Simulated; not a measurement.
# ZnBi2, a composed functional: a self-consistent calculation at fixed positions

Program: an electronic-structure code (development build), plane waves with its own PAW datasets. The cell is a known structure type with other elements put in, at an estimated volume. It was generated, and needn't be a real material.

## Input

Lengths are in Å, energies in eV and positions fractional. Keys for the starting density, mixing and convergence are left out.

```yaml
crystal:
  lattice:
    - [3.933154, 0.0, 0.0]
    - [-1.966577, 3.406214, 0.0]
    - [0.0, 0.0, 6.052431]
  atoms:
    - { symbol: Zn, position: [0.0, 0.0, 0.0] }
    - { symbol: Bi, position: [0.33333, 0.66667, 0.25] }
    - { symbol: Bi, position: [0.66667, 0.33333, 0.75] }
kpoints:
  mp_grid: { grid: [5, 5, 3], shift: [0.0, 0.0, 0.0] }
magnetization:
  spin_polarized: false
scf:
  occupations: { method: fermi_dirac }
  lower_state_search: "off"
hamiltonian:
  pseudopotentials: { kind: paw }
  xc: { exchange: r2scan, correlation: pbe }
basis:
  ecutwfc: 500
```

## Result

- Free energy: -28142.5268 eV per cell, -9380.8423 eV per atom (its zero depends on the PAW datasets)
- Energy extrapolated to zero smearing: -28142.4843 eV per cell
- Valence electrons: 42
- k-points at the start of the run: 12
- Spin: not polarised

Electrons near each atom are the smooth valence density's integral over a sphere (radii in Å: Zn 1.40, Bi 1.40). The spheres may overlap, only waves up to 11 Å⁻¹ are summed, and the values aren't ionic charges.

| Atom | Electrons |
|---|---|
| Zn 1 | 11.47 |
| Bi 2 | 12.81 |
| Bi 3 | 12.81 |

Long-wave Fourier components of the smooth valence density, as its integral over the cell times exp(-iG·r), in electrons:

| h k l | d, Å | Re | Im |
|---|---|---|---|
| 0 0 1 | 6.052 | 10.8 | 0.00 |
| 0 1 0 | 3.406 | 0.11 | 0.00 |
| 1 0 0 | 3.406 | 0.11 | 0.00 |
| 1 -1 0 | 3.406 | 0.11 | 0.00 |
| 0 0 2 | 3.026 | -7.44 | 0.00 |
| 0 1 1 | 2.968 | 21.8 | 0.00 |
| 0 1 -1 | 2.968 | -5.09 | 0.00 |
| 1 0 1 | 2.968 | -5.09 | 0.00 |
| 1 0 -1 | 2.968 | 21.8 | 0.00 |
| 1 -1 1 | 2.968 | 21.8 | 0.00 |
| 1 -1 -1 | 2.968 | -5.09 | 0.00 |
| 0 1 2 | 2.262 | 12.4 | 0.00 |
| 0 1 -2 | 2.262 | 12.4 | 0.00 |
| 1 0 2 | 2.262 | 12.4 | 0.00 |

This state isn't known to be the ground state.
